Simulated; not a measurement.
# YLaAs2O8, PBE: a self-consistent calculation at fixed positions

Program: an electronic-structure code (development build), plane waves with its own PAW datasets. The cell is a crystal's, with a point defect. It was generated, and needn't be a real material.

## Input

Lengths are in Å, energies in eV and positions fractional. Keys for the starting density, mixing and convergence are left out.

```yaml
crystal:
  lattice:
    - [-3.417227, 3.553207, 3.277239]
    - [3.472911, -3.470099, 3.247099]
    - [3.519358, 3.572231, -3.185899]
  atoms:
    - { symbol: "Y", position: [0.001273, 0.001061, 0.998221] }
    - { symbol: La, position: [0.749515, 0.248013, 0.501715] }
    - { symbol: As, position: [0.50793, 0.500685, 0.003596] }
    - { symbol: As, position: [0.25919, 0.758732, 0.50344] }
    - { symbol: O, position: [0.46823, 0.297683, 0.170588] }
    - { symbol: O, position: [0.053658, 0.374757, 0.319885] }
    - { symbol: O, position: [0.123088, 0.299474, 0.823979] }
    - { symbol: O, position: [0.051635, 0.730704, 0.678277] }
    - { symbol: O, position: [0.270319, 0.951002, 0.321758] }
    - { symbol: O, position: [0.705278, 0.524259, 0.817059] }
    - { symbol: O, position: [0.620691, 0.947675, 0.677202] }
    - { symbol: O, position: [0.690286, 0.879358, 0.173124] }
kpoints:
  mp_grid: { grid: [4, 4, 4], shift: [0.5, 0.0, 0.0] }
magnetization:
  spin_polarized: false
scf:
  occupations: { method: fermi_dirac }
  lower_state_search: "off"
hamiltonian:
  pseudopotentials: { kind: paw }
  xc: pbe
basis:
  ecutwfc: 420
```

## Result

- Free energy: -24355.9816 eV per cell, -2029.6651 eV per atom (its zero depends on the PAW datasets)
- Energy extrapolated to zero smearing: -24355.9815 eV per cell
- Valence electrons: 100
- k-points at the start of the run: 32
- Spin: not polarised

Electrons near each atom are the smooth valence density's integral over a sphere (radii in Å: Y 1.40, La 1.40, As 1.40, O 0.95). The spheres may overlap, only waves up to 11 Å⁻¹ are summed, and the values aren't ionic charges.

| Atom | Electrons |
|---|---|
| Y 1 | 9.05 |
| La 2 | 8.57 |
| As 3 | 15.32 |
| As 4 | 15.49 |
| O 5 | 5.75 |
| O 6 | 5.70 |
| O 7 | 5.69 |
| O 8 | 5.73 |
| O 9 | 5.74 |
| O 10 | 5.73 |
| O 11 | 5.75 |
| O 12 | 5.72 |

Long-wave Fourier components of the smooth valence density, as its integral over the cell times exp(-iG·r), in electrons:

| h k l | d, Å | Re | Im |
|---|---|---|---|
| 0 0 1 | 5.061 | 0.94 | 0.35 |
| 1 -1 0 | 4.918 | 0.43 | -0.35 |
| 1 0 0 | 4.871 | -4.38 | -4.32 |
| 0 1 0 | 4.809 | -2.55 | 4.18 |
| 0 1 -1 | 4.751 | -3.68 | -4.73 |
| 1 0 -1 | 4.729 | -2.53 | 4.12 |
| 1 -1 1 | 3.561 | 41.0 | -0.76 |
| 1 -1 -1 | 3.495 | 39.5 | 0.17 |
| 1 1 -1 | 3.261 | 0.41 | 0.34 |
| 1 0 1 | 2.916 | -12.5 | 14.5 |
| 0 1 1 | 2.884 | -13.5 | -13.8 |
| 0 1 -2 | 2.846 | -12.1 | 13.1 |
| 2 -1 0 | 2.843 | -11.9 | 13.5 |
| 1 0 -2 | 2.824 | -13.1 | -14.4 |

This state isn't known to be the ground state.
